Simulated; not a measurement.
# ZnAgF3Mn, r2SCAN +U: a self-consistent calculation at fixed positions

Program: an electronic-structure code (development build), plane waves with its own PAW datasets. The cell is a crystal's, with a point defect. It was generated, and needn't be a real material.

## Input

Lengths are in Å, energies in eV and positions fractional. Keys for the starting density, mixing and convergence are left out.

```yaml
crystal:
  lattice:
    - [4.106767, -0.062224, 0.004778]
    - [-0.062224, 4.15, -0.016338]
    - [0.004778, -0.016338, 4.072743]
  atoms:
    - { symbol: Zn, position: [0.491807, 0.500594, 0.499637] }
    - { symbol: Ag, position: [0.994983, 0.999251, 0.000895] }
    - { symbol: F, position: [0.505207, 0.500899, 0.008213] }
    - { symbol: F, position: [0.991926, 0.491832, 0.503237] }
    - { symbol: F, position: [0.502881, 0.997364, 0.505026] }
    - { symbol: Mn, position: [0.837798, 0.148263, 0.504926] }
kpoints:
  mp_grid: { grid: [5, 4, 5], shift: [0.0, 0.0, 0.0] }
magnetization:
  spin_polarized: true
scf:
  occupations: { method: fermi_dirac }
hamiltonian:
  pseudopotentials: { kind: paw }
  xc: r2scan
  hubbard:
    projectors: all-electron-ortho-atomic
    sites: [{ species: Mn, l: d, u_eff: 6.25 }]
basis:
  ecutwfc: 500
```

## Result

- Free energy: -17251.8385 eV per cell, -2875.3064 eV per atom (its zero depends on the PAW datasets)
- Energy extrapolated to zero smearing: -17251.8377 eV per cell
- Valence electrons: 67
- k-points at the start of the run: 51
- Spin: collinear
- Total spin moment of the cell: about 3.0 μB

Electrons near each atom are the smooth valence density's integral over a sphere (radii in Å: Zn 1.40, Ag 1.40, F 0.96, Mn 1.40). The spheres may overlap, only waves up to 11 Å⁻¹ are summed, and the values aren't ionic charges. The spin moments are the program's own, from other spheres that don't overlap.

| Atom | Electrons | Spin moment, μB |
|---|---|---|
| Zn 1 | 11.87 | 0.00 |
| Ag 2 | 18.34 | 0.04 |
| F 3 | 6.73 | -0.01 |
| F 4 | 7.07 | 0.03 |
| F 5 | 7.15 | 0.03 |
| Mn 6 | 18.69 | 2.05 |

Eigenvalues of the Hubbard occupation matrices (spin up; spin down):

- Mn 6 3d: 0.49 0.97 0.97 0.97 0.99; 0.05 0.08 0.11 0.27 0.90

Long-wave Fourier components of the smooth valence density, as its integral over the cell times exp(-iG·r), in electrons:

| h k l | d, Å | Re | Im |
|---|---|---|---|
| 0 1 0 | 4.149 | 6.64 | -9.93 |
| 1 0 0 | 4.105 | 5.73 | 11.0 |
| 0 0 1 | 4.073 | -12.5 | 0.26 |
| 1 -1 0 | 2.963 | 11.7 | 10.5 |
| 0 1 -1 | 2.918 | 8.87 | 8.00 |
| 0 1 1 | 2.895 | 9.34 | 8.91 |
| 1 0 1 | 2.894 | 9.54 | -7.75 |
| 1 0 -1 | 2.888 | 10.1 | -8.41 |
| 1 1 0 | 2.875 | 25.5 | 1.01 |
| 1 -1 1 | 2.404 | 20.4 | -9.22 |
| 1 -1 -1 | 2.388 | 20.8 | -7.84 |
| 1 1 -1 | 2.353 | 7.97 | -0.20 |
| 1 1 1 | 2.344 | 7.89 | -0.76 |
| 0 2 0 | 2.074 | 25.8 | -7.03 |

This state isn't known to be the ground state.
